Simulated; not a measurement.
# CuO2Ca2Al2, r2SCAN: a self-consistent calculation at fixed positions

Program: an electronic-structure code (development build), plane waves with its own PAW datasets. The cell is a known structure type with other elements put in, at an estimated volume. It was generated, and needn't be a real material.

## Input

Lengths are in Å, energies in eV and positions fractional. Keys for the starting density, mixing and convergence are left out.

```yaml
crystal:
  lattice:
    - [0.0, 3.497311, 0.0]
    - [3.497311, 0.0, 0.0]
    - [1.748656, 1.748656, -7.790656]
  atoms:
    - { symbol: Cu, position: [0.0, 0.0, 0.0] }
    - { symbol: O, position: [0.5, 0.0, 0.0] }
    - { symbol: O, position: [0.0, 0.5, 0.0] }
    - { symbol: Ca, position: [0.4097, 0.4097, 0.1806] }
    - { symbol: Ca, position: [0.5903, 0.5903, 0.8194] }
    - { symbol: Al, position: [0.1707, 0.1707, 0.6586] }
    - { symbol: Al, position: [0.8293, 0.8293, 0.3414] }
kpoints:
  mp_grid: { grid: [5, 5, 3], shift: [0.5, 0.5, 0.0] }
magnetization:
  spin_polarized: false
scf:
  occupations: { method: fermi_dirac }
  lower_state_search: "off"
hamiltonian:
  pseudopotentials: { kind: paw }
  xc: r2scan
basis:
  ecutwfc: 500
```

## Result

- Free energy: -12489.9959 eV per cell, -1784.2851 eV per atom (its zero depends on the PAW datasets)
- Energy extrapolated to zero smearing: -12489.9557 eV per cell
- Valence electrons: 57
- k-points at the start of the run: 24
- Spin: not polarised

Electrons near each atom are the smooth valence density's integral over a sphere (radii in Å: Cu 1.40, O 0.95, Ca 1.40, Al 1.40). The spheres may overlap, only waves up to 11 Å⁻¹ are summed, and the values aren't ionic charges.

| Atom | Electrons |
|---|---|
| Cu 1 | 21.21 |
| O 2 | 5.99 |
| O 3 | 5.99 |
| Ca 4 | 9.03 |
| Ca 5 | 9.03 |
| Al 6 | 1.98 |
| Al 7 | 1.98 |

Long-wave Fourier components of the smooth valence density, as its integral over the cell times exp(-iG·r), in electrons:

| h k l | d, Å | Re | Im |
|---|---|---|---|
| 0 0 1 | 7.791 | 34.7 | 0.00 |
| 0 0 2 | 3.895 | 16.4 | 0.00 |
| 0 1 0 | 3.412 | 5.45 | 0.00 |
| 0 1 1 | 3.412 | 5.45 | 0.00 |
| 1 0 0 | 3.412 | 5.45 | 0.00 |
| 1 0 1 | 3.412 | 5.45 | 0.00 |
| 0 1 2 | 2.901 | 14.8 | 0.00 |
| 0 1 -1 | 2.901 | 14.8 | 0.00 |
| 1 0 2 | 2.901 | 14.8 | 0.00 |
| 1 0 -1 | 2.901 | 14.8 | 0.00 |
| 0 0 3 | 2.597 | 12.5 | 0.00 |
| 1 1 1 | 2.473 | 14.8 | 0.00 |
| 1 -1 0 | 2.473 | 14.8 | 0.00 |
| 1 1 2 | 2.357 | 9.22 | 0.00 |

This state isn't known to be the ground state.
